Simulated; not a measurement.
# S2Zn3Cr, a composed functional: a self-consistent calculation at fixed positions

Program: an electronic-structure code (development build), plane waves with its own PAW datasets. The cell is a crystal's, with a point defect. It was generated, and needn't be a real material.

## Input

Lengths are in Å, energies in eV and positions fractional. Keys for the starting density, mixing and convergence are left out.

```yaml
crystal:
  lattice:
    - [5.393134, -0.051743, 0.111007]
    - [-2.741378, 4.712913, -0.153274]
    - [0.091072, -0.092621, 4.45304]
  atoms:
    - { symbol: S, position: [0.674256, 0.326688, 0.317222] }
    - { symbol: Zn, position: [0.360375, 0.665715, 0.692122] }
    - { symbol: Zn, position: [0.511893, 0.013271, 0.983321] }
    - { symbol: S, position: [0.998376, 0.495729, 0.001456] }
    - { symbol: Zn, position: [0.487063, 0.485191, 0.022689] }
    - { symbol: Cr, position: [0.999387, 0.004706, 0.497129], spin: 3.0 }
kpoints:
  mp_grid: { grid: [4, 4, 4], shift: [0, 0, 0] }
magnetization:
  spin_polarized: true
scf:
  occupations: { method: fermi_dirac, width: 0.0379 }
hamiltonian:
  pseudopotentials: { kind: paw }
  xc:
    exchange: pbe
    correlation: pbe
    exx: { coeff: 0.245, omega: 0.204 }
basis:
  ecutwfc: 420
```

## Result

- Free energy: -15133.2374 eV per cell, -2522.2062 eV per atom (its zero depends on the PAW datasets)
- Energy extrapolated to zero smearing: -15133.2332 eV per cell
- Valence electrons: 62
- k-points at the start of the run: 36
- Spin: collinear
- Total spin moment of the cell: about 4.9 μB

Electrons near each atom are the smooth valence density's integral over a sphere (radii in Å: S 1.32, Zn 1.40, Cr 1.40). The spheres may overlap, only waves up to 11 Å⁻¹ are summed, and the values aren't ionic charges. The spin moments are the program's own, from other spheres that don't overlap.

| Atom | Electrons | Spin moment, μB |
|---|---|---|
| S 1 | 5.76 | 0.01 |
| Zn 2 | 11.88 | -0.01 |
| Zn 3 | 11.87 | 0.00 |
| S 4 | 5.66 | 0.04 |
| Zn 5 | 11.61 | -0.01 |
| Cr 6 | 12.72 | 4.44 |

Long-wave Fourier components of the smooth valence density, as its integral over the cell times exp(-iG·r), in electrons:

| h k l | d, Å | Re | Im |
|---|---|---|---|
| 1 -1 0 | 4.708 | 1.46 | 6.35 |
| 0 1 0 | 4.683 | 0.31 | 2.78 |
| 1 0 0 | 4.636 | -12.8 | -4.01 |
| 0 0 1 | 4.447 | 7.30 | 5.14 |
| 1 -1 1 | 3.327 | -21.4 | -5.93 |
| 0 1 -1 | 3.293 | -1.24 | -1.95 |
| 1 0 1 | 3.233 | -13.2 | -2.71 |
| 1 0 -1 | 3.186 | -30.0 | 5.18 |
| 0 1 1 | 3.161 | -19.8 | -3.74 |
| 1 -1 -1 | 3.146 | -1.20 | 1.25 |
| 1 -2 0 | 2.723 | 5.05 | -1.10 |
| 2 -1 0 | 2.695 | 16.2 | -3.74 |
| 1 1 0 | 2.681 | 16.5 | 0.95 |
| 1 -2 1 | 2.383 | -22.8 | 5.41 |

This state isn't known to be the ground state.
